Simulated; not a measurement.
# KF6RhRb2, PBE: a self-consistent calculation at fixed positions

Program: an electronic-structure code (development build), plane waves with its own PAW datasets. The cell is strained, with displaced atoms. It was generated, and needn't be a real material.

## Input

Lengths are in Å, energies in eV and positions fractional. Keys for the starting density, mixing and convergence are left out.

```yaml
crystal:
  lattice:
    - [-0.017413, 4.350297, 4.389172]
    - [4.369813, -0.018317, 4.390076]
    - [4.367293, 4.348681, -0.015798]
  atoms:
    - { symbol: K, position: [0.473503, 0.491531, 0.541738] }
    - { symbol: F, position: [0.768066, 0.200931, 0.262736] }
    - { symbol: F, position: [0.272597, 0.756325, 0.249835] }
    - { symbol: F, position: [0.281767, 0.734409, 0.769599] }
    - { symbol: F, position: [0.788291, 0.189149, 0.785621] }
    - { symbol: F, position: [0.263333, 0.209676, 0.753395] }
    - { symbol: F, position: [0.749358, 0.756407, 0.261643] }
    - { symbol: Rh, position: [0.051795, 0.000571, 0.976219] }
    - { symbol: Rb, position: [0.206604, 0.2439, 0.234572] }
    - { symbol: Rb, position: [0.76869, 0.714616, 0.765662] }
kpoints:
  mp_grid: { grid: [4, 4, 4], shift: [0.5, 0.5, 0.0] }
magnetization:
  spin_polarized: false
scf:
  occupations: { method: fermi_dirac }
  lower_state_search: "off"
hamiltonian:
  pseudopotentials: { kind: paw }
  xc: pbe
basis:
  ecutwfc: 420
```

## Result

- Free energy: -19329.9807 eV per cell, -1932.9981 eV per atom (its zero depends on the PAW datasets)
- Energy extrapolated to zero smearing: -19329.9799 eV per cell
- Valence electrons: 86
- k-points at the start of the run: 32
- Spin: not polarised

Electrons near each atom are the smooth valence density's integral over a sphere (radii in Å: K 1.40, F 0.96, Rh 1.40, Rb 1.40). The spheres may overlap, only waves up to 11 Å⁻¹ are summed, and the values aren't ionic charges.

| Atom | Electrons |
|---|---|
| K 1 | 8.25 |
| F 2 | 6.65 |
| F 3 | 6.68 |
| F 4 | 6.70 |
| F 5 | 6.68 |
| F 6 | 6.77 |
| F 7 | 6.64 |
| Rh 8 | 16.27 |
| Rb 9 | 7.47 |
| Rb 10 | 7.45 |

Long-wave Fourier components of the smooth valence density, as its integral over the cell times exp(-iG·r), in electrons:

| h k l | d, Å | Re | Im |
|---|---|---|---|
| 0 1 0 | 5.063 | 11.6 | 0.46 |
| 1 0 0 | 5.062 | 8.25 | -5.31 |
| 0 0 1 | 5.059 | 9.62 | 3.54 |
| 1 1 1 | 5.035 | 7.35 | -2.66 |
| 1 1 0 | 4.397 | 19.8 | -5.80 |
| 0 1 1 | 4.377 | 20.2 | -0.80 |
| 1 0 1 | 4.359 | 21.1 | -4.43 |
| 1 0 -1 | 3.108 | 11.8 | -2.48 |
| 0 1 -1 | 3.102 | 13.6 | -0.21 |
| 1 2 1 | 3.097 | 13.4 | -1.55 |
| 1 -1 0 | 3.096 | 14.1 | 2.90 |
| 2 1 1 | 3.090 | 11.2 | -0.86 |
| 1 1 2 | 3.082 | 13.2 | 3.88 |
| 1 1 -1 | 2.653 | 5.15 | -6.52 |

This state isn't known to be the ground state.
